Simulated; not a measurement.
# Hg2W2O8, a composed functional: a self-consistent calculation at fixed positions

Program: an electronic-structure code (development build), plane waves with its own PAW datasets. The cell is strained, with displaced atoms. It was generated, and needn't be a real material.

## Input

Lengths are in Å, energies in eV and positions fractional. Keys for the starting density, mixing and convergence are left out.

```yaml
crystal:
  lattice:
    - [-0.068801, 6.285361, 0.010465]
    - [5.909601, -3.20768, 0.023016]
    - [2.070642, -0.031407, -4.747002]
  atoms:
    - { symbol: Hg, position: [0.489136, 0.486975, 0.009265] }
    - { symbol: Hg, position: [0.000524, 0.499305, 0.496624] }
    - { symbol: W, position: [0.19825, 0.002418, 0.75388] }
    - { symbol: W, position: [0.80799, 0.993827, 0.257945] }
    - { symbol: O, position: [0.180704, 0.18611, 0.973234] }
    - { symbol: O, position: [0.997155, 0.810508, 0.518645] }
    - { symbol: O, position: [0.81027, 0.806348, 0.037069] }
    - { symbol: O, position: [0.999035, 0.191246, 0.469729] }
    - { symbol: O, position: [0.482329, 0.233365, 0.510599] }
    - { symbol: O, position: [0.249068, 0.77336, 0.965787] }
    - { symbol: O, position: [0.520674, 0.770063, 0.476245] }
    - { symbol: O, position: [0.749506, 0.235358, 0.030378] }
kpoints:
  mp_grid: { grid: [4, 4, 4], shift: [0.5, 0.0, 0.0] }
magnetization:
  spin_polarized: false
scf:
  occupations: { method: methfessel_paxton, width: 0.0578 }
  lower_state_search: "off"
hamiltonian:
  pseudopotentials: { kind: paw }
  xc: { exchange: r2scan, correlation: pbesol }
basis:
  ecutwfc: 500
```

## Result

- Free energy: -53062.1322 eV per cell, -4421.8443 eV per atom (its zero depends on the PAW datasets)
- Energy extrapolated to zero smearing: -53062.1322 eV per cell
- Valence electrons: 116
- k-points at the start of the run: 32
- Spin: not polarised

Electrons near each atom are the smooth valence density's integral over a sphere (radii in Å: Hg 1.40, W 1.40, O 0.95). The spheres may overlap, only waves up to 11 Å⁻¹ are summed, and the values aren't ionic charges.

| Atom | Electrons |
|---|---|
| Hg 1 | 18.43 |
| Hg 2 | 18.39 |
| W 3 | 13.34 |
| W 4 | 13.30 |
| O 5 | 5.76 |
| O 6 | 5.71 |
| O 7 | 5.73 |
| O 8 | 5.75 |
| O 9 | 5.73 |
| O 10 | 5.79 |
| O 11 | 5.78 |
| O 12 | 5.68 |

Long-wave Fourier components of the smooth valence density, as its integral over the cell times exp(-iG·r), in electrons:

| h k l | d, Å | Re | Im |
|---|---|---|---|
| 1 -1 0 | 5.476 | 12.1 | -0.56 |
| 0 1 0 | 5.396 | -1.27 | -1.21 |
| 1 0 0 | 5.387 | 11.8 | -0.92 |
| 0 0 1 | 4.757 | -0.52 | -2.33 |
| 0 1 1 | 4.577 | -0.26 | -0.22 |
| 1 -1 -1 | 4.019 | 6.33 | 0.46 |
| 1 0 1 | 3.969 | -4.81 | -1.49 |
| 1 -1 1 | 3.276 | 39.8 | -2.46 |
| 1 0 -1 | 3.265 | -41.0 | -1.67 |
| 1 -2 -1 | 3.183 | -39.1 | 1.22 |
| 1 -2 0 | 3.147 | 9.15 | 0.56 |
| 2 -1 0 | 3.142 | -32.0 | 0.17 |
| 1 1 1 | 3.124 | 40.3 | 0.48 |
| 1 1 0 | 3.097 | 8.13 | 1.38 |

This state isn't known to be the ground state.
